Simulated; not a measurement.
# Eu4Ag4, PBE: a self-consistent calculation at fixed positions

Program: an electronic-structure code (development build), plane waves with its own PAW datasets. The cell is strained, with displaced atoms. It was generated, and needn't be a real material.

## Input

Lengths are in Å, energies in eV and positions fractional. Keys for the starting density, mixing and convergence are left out.

```yaml
crystal:
  lattice:
    - [7.996189, -0.004221, -0.005743]
    - [-0.002502, 4.722107, 1.6e-05]
    - [-0.004472, 2.0e-05, 6.196338]
  atoms:
    - { symbol: Eu, position: [0.196216, 0.237772, 0.128781] }
    - { symbol: Eu, position: [0.312729, 0.726402, 0.594306] }
    - { symbol: Eu, position: [0.705188, 0.305448, 0.313587] }
    - { symbol: Eu, position: [0.821314, 0.717041, 0.874134] }
    - { symbol: Ag, position: [0.055131, 0.257283, 0.653294] }
    - { symbol: Ag, position: [0.481717, 0.707068, 0.111073] }
    - { symbol: Ag, position: [0.506999, 0.208573, 0.859612] }
    - { symbol: Ag, position: [0.952932, 0.721809, 0.409064] }
kpoints:
  mp_grid: { grid: [3, 4, 3], shift: [0.5, 0.0, 0.0] }
magnetization:
  spin_polarized: false
scf:
  occupations: { method: fermi_dirac }
  lower_state_search: "off"
hamiltonian:
  pseudopotentials: { kind: paw }
  xc: pbe
basis:
  ecutwfc: 420
```

## Result

- Free energy: -65402.8699 eV per cell, -8175.3587 eV per atom (its zero depends on the PAW datasets)
- Energy extrapolated to zero smearing: -65401.0520 eV per cell
- Valence electrons: 144
- k-points at the start of the run: 19
- Spin: not polarised

Electrons near each atom are the smooth valence density's integral over a sphere (radii in Å: Eu 1.40, Ag 1.40). The spheres may overlap, only waves up to 11 Å⁻¹ are summed, and the values aren't ionic charges.

| Atom | Electrons |
|---|---|
| Eu 1 | 14.68 |
| Eu 2 | 14.69 |
| Eu 3 | 14.73 |
| Eu 4 | 14.69 |
| Ag 5 | 18.09 |
| Ag 6 | 18.13 |
| Ag 7 | 18.08 |
| Ag 8 | 18.12 |

Long-wave Fourier components of the smooth valence density, as its integral over the cell times exp(-iG·r), in electrons:

| h k l | d, Å | Re | Im |
|---|---|---|---|
| 1 0 0 | 7.996 | -0.12 | -2.19 |
| 0 0 1 | 6.196 | 2.36 | 1.59 |
| 1 0 -1 | 4.901 | -37.9 | -0.26 |
| 1 0 1 | 4.894 | -25.2 | 6.61 |
| 0 1 0 | 4.722 | -11.8 | 0.11 |
| 1 -1 0 | 4.068 | 5.20 | -5.15 |
| 1 1 0 | 4.064 | -9.27 | -5.43 |
| 2 0 0 | 3.998 | 18.3 | 4.81 |
| 0 1 1 | 3.756 | 10.9 | -0.56 |
| 0 1 -1 | 3.756 | -3.36 | -13.7 |
| 1 -1 -1 | 3.402 | 20.8 | 1.92 |
| 1 1 -1 | 3.400 | -10.7 | 7.80 |
| 1 -1 1 | 3.399 | 17.7 | 0.53 |
| 1 1 1 | 3.397 | -21.9 | -13.9 |

This state isn't known to be the ground state.
